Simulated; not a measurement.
# Cl4H4Ca4, r2SCAN: a self-consistent calculation at fixed positions

Program: an electronic-structure code (development build), plane waves with its own PAW datasets. The cell is strained, with displaced atoms. It was generated, and needn't be a real material.

## Input

Lengths are in Å, energies in eV and positions fractional. Keys for the starting density, mixing and convergence are left out.

```yaml
crystal:
  lattice:
    - [7.647545, 0.018818, 0.021665]
    - [0.009409, 3.872323, -0.00029]
    - [0.019267, -0.000516, 6.843633]
  atoms:
    - { symbol: Cl, position: [0.126901, 0.269765, 0.64793] }
    - { symbol: Cl, position: [0.626072, 0.244281, 0.64194] }
    - { symbol: Cl, position: [0.3772, 0.743088, 0.3561] }
    - { symbol: Cl, position: [0.867642, 0.752116, 0.350942] }
    - { symbol: H, position: [0.379666, 0.261238, 0.997088] }
    - { symbol: H, position: [0.877908, 0.253701, 0.999062] }
    - { symbol: H, position: [0.130805, 0.746603, 0.99845] }
    - { symbol: H, position: [0.62573, 0.756526, 0.999447] }
    - { symbol: Ca, position: [0.117489, 0.254374, 0.204343] }
    - { symbol: Ca, position: [0.620263, 0.268468, 0.199016] }
    - { symbol: Ca, position: [0.37794, 0.74679, 0.805062] }
    - { symbol: Ca, position: [0.867721, 0.757848, 0.794819] }
kpoints:
  mp_grid: { grid: [3, 5, 3], shift: [0.5, 0.0, 0.5] }
magnetization:
  spin_polarized: false
scf:
  occupations: { method: gaussian, width: 0.0994 }
  lower_state_search: "off"
hamiltonian:
  pseudopotentials: { kind: paw }
  xc: r2scan
basis:
  ecutwfc: 500
```

## Result

- Free energy: -11705.3922 eV per cell, -975.4493 eV per atom (its zero depends on the PAW datasets)
- Energy extrapolated to zero smearing: -11705.3922 eV per cell
- Valence electrons: 72
- k-points at the start of the run: 23
- Spin: not polarised

Electrons near each atom are the smooth valence density's integral over a sphere (radii in Å: Cl 1.28, H 0.66, Ca 1.40). The spheres may overlap, only waves up to 11 Å⁻¹ are summed, and the values aren't ionic charges.

| Atom | Electrons |
|---|---|
| Cl 1 | 6.28 |
| Cl 2 | 6.29 |
| Cl 3 | 6.28 |
| Cl 4 | 6.29 |
| H 5 | 0.68 |
| H 6 | 0.67 |
| H 7 | 0.67 |
| H 8 | 0.68 |
| Ca 9 | 8.35 |
| Ca 10 | 8.38 |
| Ca 11 | 8.38 |
| Ca 12 | 8.36 |

Long-wave Fourier components of the smooth valence density, as its integral over the cell times exp(-iG·r), in electrons:

| h k l | d, Å | Re | Im |
|---|---|---|---|
| 1 0 0 | 7.647 | -0.63 | 0.72 |
| 0 0 1 | 6.844 | -0.53 | -0.09 |
| 1 0 1 | 5.114 | -0.25 | -0.36 |
| 1 0 -1 | 5.085 | -0.25 | -0.01 |
| 0 1 0 | 3.872 | -1.41 | 0.07 |
| 2 0 0 | 3.824 | 0.20 | -0.01 |
| 1 1 0 | 3.462 | 0.03 | 0.11 |
| 1 -1 0 | 3.448 | 0.74 | 1.21 |
| 0 0 2 | 3.422 | -20.7 | 0.22 |
| 0 1 -1 | 3.370 | 10.2 | -0.64 |
| 0 1 1 | 3.370 | -10.2 | 0.99 |
| 2 0 1 | 3.346 | -9.69 | -0.94 |
| 2 0 -1 | 3.330 | 10.6 | 1.32 |
| 1 0 2 | 3.130 | -0.14 | -1.01 |

This state isn't known to be the ground state.
